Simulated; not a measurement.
# Ba2Br2, PBE: a self-consistent calculation at fixed positions

Program: an electronic-structure code (development build), plane waves with its own PAW datasets. The cell is disordered. It was generated, and needn't be a real material.

## Input

Lengths are in Å, energies in eV and positions fractional. Keys for the starting density, mixing and convergence are left out.

```yaml
crystal:
  lattice:
    - [4.776429, -0.236244, 0.952029]
    - [0.124382, 4.942648, 0.393288]
    - [0.319944, -0.197027, 5.385143]
  atoms:
    - { symbol: Ba, position: [0.392964, 0.968274, 0.143064] }
    - { symbol: Ba, position: [0.807543, 0.396521, 0.459115] }
    - { symbol: Br, position: [0.965712, 0.88406, 0.742322] }
    - { symbol: Br, position: [0.234795, 0.480735, 0.859857] }
kpoints:
  mp_grid: { grid: [4, 4, 4], shift: [0.0, 0.0, 0.5] }
magnetization:
  spin_polarized: false
scf:
  occupations: { method: fermi_dirac }
  lower_state_search: "off"
hamiltonian:
  pseudopotentials: { kind: paw }
  xc: pbe
basis:
  ecutwfc: 420
```

## Result

- Free energy: -17468.6676 eV per cell, -4367.1669 eV per atom (its zero depends on the PAW datasets)
- Energy extrapolated to zero smearing: -17468.5941 eV per cell
- Valence electrons: 34
- k-points at the start of the run: 32
- Spin: not polarised

Electrons near each atom are the smooth valence density's integral over a sphere (radii in Å: Ba 1.40, Br 1.40). The spheres may overlap, only waves up to 11 Å⁻¹ are summed, and the values aren't ionic charges.

| Atom | Electrons |
|---|---|
| Ba 1 | 7.46 |
| Ba 2 | 7.46 |
| Br 3 | 6.25 |
| Br 4 | 6.25 |

Long-wave Fourier components of the smooth valence density, as its integral over the cell times exp(-iG·r), in electrons:

| h k l | d, Å | Re | Im |
|---|---|---|---|
| 0 0 1 | 5.214 | 0.80 | 2.40 |
| 0 1 0 | 4.954 | -0.06 | 0.13 |
| 1 0 0 | 4.715 | 2.67 | -1.95 |
| 1 0 1 | 4.049 | -3.33 | -2.38 |
| 0 1 1 | 3.681 | 1.72 | 0.18 |
| 0 1 -1 | 3.509 | 5.69 | 5.26 |
| 1 -1 0 | 3.450 | -4.05 | -2.30 |
| 1 1 0 | 3.381 | -0.17 | -0.81 |
| 1 1 1 | 3.166 | -11.1 | 6.43 |
| 1 0 -1 | 3.123 | -3.80 | -11.9 |
| 1 -1 1 | 3.105 | -1.77 | 8.95 |
| 1 -1 -1 | 2.693 | 2.66 | -2.40 |
| 0 0 2 | 2.607 | -0.84 | 0.62 |
| 1 1 -1 | 2.593 | 3.24 | 0.38 |

This state isn't known to be the ground state.
